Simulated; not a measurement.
# SrTiO3, PBE: a self-consistent calculation at fixed positions

Program: an electronic-structure code (development build), plane waves with its own PAW datasets. The cell is a known structure type with other elements put in, then strained and with its atoms displaced. It was generated, and needn't be a real material.

## Input

Lengths are in Å, energies in eV and positions fractional. Keys for the starting density, mixing and convergence are left out.

```yaml
crystal:
  lattice:
    - [3.941094, -0.000128, 0.033229]
    - [-0.000128, 3.946389, -0.034099]
    - [0.03338, -0.034254, 3.979944]
  atoms:
    - { symbol: Sr, position: [0.980723, 0.035947, 0.008728] }
    - { symbol: Ti, position: [0.479731, 0.511891, 0.498084] }
    - { symbol: O, position: [0.507002, 0.456737, 0.012677] }
    - { symbol: O, position: [0.508318, 0.99172, 0.501501] }
    - { symbol: O, position: [0.049889, 0.494693, 0.503043] }
kpoints:
  mp_grid: { grid: [5, 5, 5], shift: [0.5, 0.5, 0.5] }
magnetization:
  spin_polarized: false
scf:
  occupations: { method: fermi_dirac, width: 0.0405 }
hamiltonian:
  pseudopotentials: { kind: paw }
  xc: pbe
basis:
  ecutwfc: 420
```

## Result

- Free energy: -7754.1457 eV per cell, -1550.8291 eV per atom (its zero depends on the PAW datasets)
- Energy extrapolated to zero smearing: -7754.1457 eV per cell
- Valence electrons: 40
- k-points at the start of the run: 63
- Spin: not polarised

Electrons near each atom are the smooth valence density's integral over a sphere (radii in Å: Sr 1.40, Ti 1.40, O 0.95). The spheres may overlap, only waves up to 11 Å⁻¹ are summed, and the values aren't ionic charges.

| Atom | Electrons |
|---|---|
| Sr 1 | 8.06 |
| Ti 2 | 12.36 |
| O 3 | 5.72 |
| O 4 | 5.72 |
| O 5 | 5.80 |

Long-wave Fourier components of the smooth valence density, as its integral over the cell times exp(-iG·r), in electrons:

| h k l | d, Å | Re | Im |
|---|---|---|---|
| 0 0 1 | 3.979 | -7.67 | -0.72 |
| 0 1 0 | 3.946 | -7.58 | -2.03 |
| 1 0 0 | 3.941 | -7.93 | -1.47 |
| 0 1 -1 | 2.826 | 6.97 | -2.91 |
| 1 0 1 | 2.824 | 6.99 | 2.98 |
| 1 1 0 | 2.789 | 6.73 | 2.10 |
| 1 -1 0 | 2.788 | 6.38 | 3.43 |
| 0 1 1 | 2.778 | 6.56 | -2.56 |
| 1 0 -1 | 2.777 | 6.73 | 2.45 |
| 1 -1 1 | 2.310 | 7.84 | -3.48 |
| 1 1 -1 | 2.284 | 7.97 | -0.20 |
| 1 1 1 | 2.283 | 8.03 | -1.45 |
| 1 -1 -1 | 2.258 | 7.67 | -2.22 |
| 0 0 2 | 1.990 | 16.1 | -0.80 |

This state isn't known to be the ground state.
